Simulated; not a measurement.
# SnF2N2H4, PBE: a self-consistent calculation at fixed positions

Program: an electronic-structure code (development build), plane waves with its own PAW datasets. The cell is disordered. It was generated, and needn't be a real material.

## Input

Lengths are in Å, energies in eV and positions fractional. Keys for the starting density, mixing and convergence are left out.

```yaml
crystal:
  lattice:
    - [4.934507, -0.044857, 0.261099]
    - [0.94675, 4.235282, 0.165199]
    - [-0.101447, 0.136386, 4.563266]
  atoms:
    - { symbol: Sn, position: [0.237503, 0.139605, 0.013153] }
    - { symbol: F, position: [0.682236, 0.435084, 0.074838] }
    - { symbol: F, position: [0.695851, 0.616918, 0.54067] }
    - { symbol: "N", position: [0.117269, 0.798414, 0.535333] }
    - { symbol: "N", position: [0.675671, 0.119682, 0.570331] }
    - { symbol: H, position: [0.1121, 0.35898, 0.503504] }
    - { symbol: H, position: [0.417531, 0.471915, 0.368673] }
    - { symbol: H, position: [0.905938, 0.655983, 0.86286] }
    - { symbol: H, position: [0.414226, 0.609981, 0.806564] }
kpoints:
  mp_grid: { grid: [4, 4, 4], shift: [0.0, 0.0, 0.5] }
magnetization:
  spin_polarized: false
scf:
  occupations: { method: gaussian, width: 0.1582 }
  lower_state_search: "off"
hamiltonian:
  pseudopotentials: { kind: paw }
  xc: pbe
basis:
  ecutwfc: 420
```

## Result

- Free energy: -8455.4897 eV per cell, -939.4989 eV per atom (its zero depends on the PAW datasets)
- Energy extrapolated to zero smearing: -8455.4701 eV per cell
- Valence electrons: 42
- k-points at the start of the run: 32
- Spin: not polarised

Electrons near each atom are the smooth valence density's integral over a sphere (radii in Å: Sn 1.40, F 0.96, N 1.02, H 0.66). The spheres may overlap, only waves up to 11 Å⁻¹ are summed, and the values aren't ionic charges.

| Atom | Electrons |
|---|---|
| Sn 1 | 11.85 |
| F 2 | 6.57 |
| F 3 | 6.54 |
| N 4 | 4.22 |
| N 5 | 4.13 |
| H 6 | 0.44 |
| H 7 | 0.40 |
| H 8 | 0.38 |
| H 9 | 0.41 |

Long-wave Fourier components of the smooth valence density, as its integral over the cell times exp(-iG·r), in electrons:

| h k l | d, Å | Re | Im |
|---|---|---|---|
| 1 0 0 | 4.830 | -2.79 | 1.15 |
| 0 0 1 | 4.557 | 1.64 | 1.27 |
| 0 1 0 | 4.238 | -1.72 | -4.71 |
| 1 1 0 | 3.579 | -0.39 | -9.93 |
| 1 0 1 | 3.344 | -1.33 | -8.31 |
| 1 0 -1 | 3.286 | -0.09 | -9.54 |
| 0 1 1 | 3.196 | -1.01 | -10.4 |
| 0 1 -1 | 3.018 | 4.75 | -13.6 |
| 1 1 1 | 2.902 | -5.65 | -9.18 |
| 1 -1 0 | 2.899 | 7.50 | -13.5 |
| 1 1 -1 | 2.734 | -0.83 | -6.70 |
| 1 -1 -1 | 2.478 | 6.32 | -4.13 |
| 2 0 0 | 2.415 | -14.1 | -11.5 |
| 1 -1 1 | 2.415 | 2.71 | -5.92 |

This state isn't known to be the ground state.
